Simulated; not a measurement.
# BiAgCs2Br6, a composed functional: a self-consistent calculation at fixed positions

Program: an electronic-structure code (development build), plane waves with its own PAW datasets. The cell is strained, with displaced atoms. It was generated, and needn't be a real material.

## Input

Lengths are in Å, energies in eV and positions fractional. Keys for the starting density, mixing and convergence are left out.

```yaml
crystal:
  lattice:
    - [0.027178, 5.714489, 5.679947]
    - [5.699982, 0.022393, 5.684732]
    - [5.694645, 5.713936, 0.02773]
  atoms:
    - { symbol: Bi, position: [0.059113, 0.993892, 0.984179] }
    - { symbol: Ag, position: [0.509296, 0.452556, 0.511911] }
    - { symbol: Cs, position: [0.192662, 0.295432, 0.265095] }
    - { symbol: Cs, position: [0.735477, 0.808618, 0.733011] }
    - { symbol: Br, position: [0.202305, 0.74521, 0.281265] }
    - { symbol: Br, position: [0.265754, 0.744844, 0.750819] }
    - { symbol: Br, position: [0.751845, 0.256587, 0.743461] }
    - { symbol: Br, position: [0.750785, 0.250772, 0.248699] }
    - { symbol: Br, position: [0.233056, 0.296153, 0.710792] }
    - { symbol: Br, position: [0.775739, 0.756233, 0.216583] }
kpoints:
  mp_grid: { grid: [3, 3, 3], shift: [0.5, 0.5, 0.0] }
magnetization:
  spin_polarized: false
scf:
  occupations: { method: fermi_dirac }
  lower_state_search: "off"
hamiltonian:
  pseudopotentials: { kind: paw }
  xc: { exchange: { b88: 0.62, rpw86: 0.38 }, correlation: vwn5 }
basis:
  ecutwfc: 420
```

## Result

- Free energy: -48842.4300 eV per cell, -4884.2430 eV per atom (its zero depends on the PAW datasets)
- Energy extrapolated to zero smearing: -48842.4299 eV per cell
- Valence electrons: 94
- k-points at the start of the run: 14
- Spin: not polarised

Electrons near each atom are the smooth valence density's integral over a sphere (radii in Å: Bi 1.40, Ag 1.40, Cs 1.40, Br 1.40). The spheres may overlap, only waves up to 11 Å⁻¹ are summed, and the values aren't ionic charges.

| Atom | Electrons |
|---|---|
| Bi 1 | 12.66 |
| Ag 2 | 17.97 |
| Cs 3 | 6.69 |
| Cs 4 | 6.68 |
| Br 5 | 6.15 |
| Br 6 | 6.10 |
| Br 7 | 6.11 |
| Br 8 | 6.13 |
| Br 9 | 6.19 |
| Br 10 | 6.09 |

Long-wave Fourier components of the smooth valence density, as its integral over the cell times exp(-iG·r), in electrons:

| h k l | d, Å | Re | Im |
|---|---|---|---|
| 1 1 1 | 6.594 | -4.14 | -5.39 |
| 0 1 0 | 6.560 | -5.43 | -4.57 |
| 1 0 0 | 6.552 | -0.82 | -2.64 |
| 0 0 1 | 6.551 | -7.51 | 2.55 |
| 1 0 1 | 5.703 | 26.6 | -7.44 |
| 0 1 1 | 5.684 | 27.1 | 8.94 |
| 1 1 0 | 5.668 | 26.1 | 4.52 |
| 1 1 2 | 4.034 | 25.0 | 1.90 |
| 2 1 1 | 4.028 | 23.8 | -5.48 |
| 1 2 1 | 4.025 | 22.9 | 2.70 |
| 1 -1 0 | 4.018 | 22.1 | -3.86 |
| 0 1 -1 | 4.012 | 24.6 | 4.61 |
| 1 0 -1 | 4.002 | 23.7 | 2.18 |
| 2 1 2 | 3.445 | -4.10 | -4.56 |

This state isn't known to be the ground state.
